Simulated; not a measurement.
# Pb4, PBE: a self-consistent calculation at fixed positions

Program: an electronic-structure code (development build), plane waves with its own PAW datasets. The cell is a known structure type with other elements put in, at an estimated volume. It was generated, and needn't be a real material.

## Input

Lengths are in Å, energies in eV and positions fractional. Keys for the starting density, mixing and convergence are left out.

```yaml
crystal:
  lattice:
    - [1.79787, 3.114001, 0.0]
    - [-1.79787, 3.114001, 0.0]
    - [0.0, 0.0, 11.644239]
  atoms:
    - { symbol: Pb, position: [0.0, 0.0, 0.0] }
    - { symbol: Pb, position: [0.0, 0.0, 0.5] }
    - { symbol: Pb, position: [0.33333, 0.33334, 0.75] }
    - { symbol: Pb, position: [0.66666, 0.66667, 0.25] }
kpoints:
  mp_grid: { grid: [6, 6, 2], shift: [0.0, 0.0, 0.0] }
magnetization:
  spin_polarized: false
scf:
  occupations: { method: fermi_dirac }
  lower_state_search: "off"
hamiltonian:
  pseudopotentials: { kind: paw }
  xc: pbe
basis:
  ecutwfc: 420
```

## Result

- Free energy: -47625.5381 eV per cell, -11906.3845 eV per atom (its zero depends on the PAW datasets)
- Energy extrapolated to zero smearing: -47625.4789 eV per cell
- Valence electrons: 56
- k-points at the start of the run: 14
- Spin: not polarised

Electrons near each atom are the smooth valence density's integral over a sphere (radii in Å: Pb 1.40). The spheres may overlap, only waves up to 11 Å⁻¹ are summed, and the values aren't ionic charges.

| Atom | Electrons |
|---|---|
| Pb 1 | 11.93 |
| Pb 2 | 11.93 |
| Pb 3 | 11.92 |
| Pb 4 | 11.92 |

Long-wave Fourier components of the smooth valence density, as its integral over the cell times exp(-iG·r), in electrons:

| h k l | d, Å | Re | Im |
|---|---|---|---|
| 0 1 0 | 3.114 | 7.73 | 0.00 |
| 1 0 0 | 3.114 | 7.73 | 0.00 |
| 1 1 0 | 3.114 | 7.73 | 0.00 |
| 0 1 1 | 3.008 | 12.9 | 0.00 |
| 0 1 -1 | 3.008 | -12.9 | 0.00 |
| 1 0 1 | 3.008 | 12.9 | 0.00 |
| 1 0 -1 | 3.008 | -12.9 | 0.00 |
| 1 1 1 | 3.008 | -12.9 | 0.00 |
| 1 1 -1 | 3.008 | 12.9 | 0.00 |
| 0 0 4 | 2.911 | 28.8 | 0.00 |
| 0 1 2 | 2.746 | 20.2 | 0.00 |
| 0 1 -2 | 2.746 | 20.2 | 0.00 |
| 1 0 2 | 2.746 | 20.2 | 0.00 |
| 1 0 -2 | 2.746 | 20.2 | 0.00 |

This state isn't known to be the ground state.
